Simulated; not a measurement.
# Se2PrRb, PBE: a self-consistent calculation at fixed positions

Program: an electronic-structure code (development build), plane waves with its own PAW datasets. The cell is strained, with displaced atoms. It was generated, and needn't be a real material.

## Input

Lengths are in Å, energies in eV and positions fractional. Keys for the starting density, mixing and convergence are left out.

```yaml
crystal:
  lattice:
    - [4.367712, -0.060578, -0.031613]
    - [-2.236318, 3.676005, 0.030433]
    - [-2.258614, 1.276125, 7.776795]
  atoms:
    - { symbol: Se, position: [0.232463, 0.773436, 0.713948] }
    - { symbol: Se, position: [0.774804, 0.241569, 0.300561] }
    - { symbol: Pr, position: [0.486647, 0.492544, 0.490486] }
    - { symbol: Rb, position: [0.988006, 0.995234, 0.998439] }
kpoints:
  mp_grid: { grid: [5, 5, 3], shift: [0.5, 0.5, 0.5] }
magnetization:
  spin_polarized: false
scf:
  occupations: { method: fermi_dirac }
  lower_state_search: "off"
hamiltonian:
  pseudopotentials: { kind: paw }
  xc: pbe
basis:
  ecutwfc: 420
```

## Result

- Free energy: -21146.1563 eV per cell, -5286.5391 eV per atom (its zero depends on the PAW datasets)
- Energy extrapolated to zero smearing: -21145.9001 eV per cell
- Valence electrons: 54
- k-points at the start of the run: 38
- Spin: not polarised

Electrons near each atom are the smooth valence density's integral over a sphere (radii in Å: Se 1.40, Pr 1.40, Rb 1.40). The spheres may overlap, only waves up to 11 Å⁻¹ are summed, and the values aren't ionic charges.

| Atom | Electrons |
|---|---|
| Se 1 | 15.08 |
| Se 2 | 15.15 |
| Pr 3 | 10.39 |
| Rb 4 | 7.48 |

Long-wave Fourier components of the smooth valence density, as its integral over the cell times exp(-iG·r), in electrons:

| h k l | d, Å | Re | Im |
|---|---|---|---|
| 0 0 1 | 7.755 | -11.5 | -0.18 |
| 0 0 2 | 3.878 | -8.64 | 2.98 |
| 1 -1 -1 | 3.753 | -0.98 | 0.42 |
| 1 0 0 | 3.649 | 1.42 | -0.28 |
| 0 1 0 | 3.596 | 0.63 | -0.30 |
| 1 -1 0 | 3.589 | -11.6 | -0.09 |
| 1 0 -1 | 3.534 | -12.0 | -0.04 |
| 0 1 1 | 3.486 | -11.8 | 3.11 |
| 1 -1 -2 | 3.201 | 32.3 | 2.13 |
| 1 0 1 | 3.110 | 30.7 | -0.21 |
| 0 1 -1 | 3.078 | 30.8 | -0.02 |
| 1 -1 1 | 2.916 | 9.04 | -0.52 |
| 1 0 -2 | 2.908 | 7.17 | 1.00 |
| 0 1 2 | 2.880 | 7.77 | -1.96 |

This state isn't known to be the ground state.
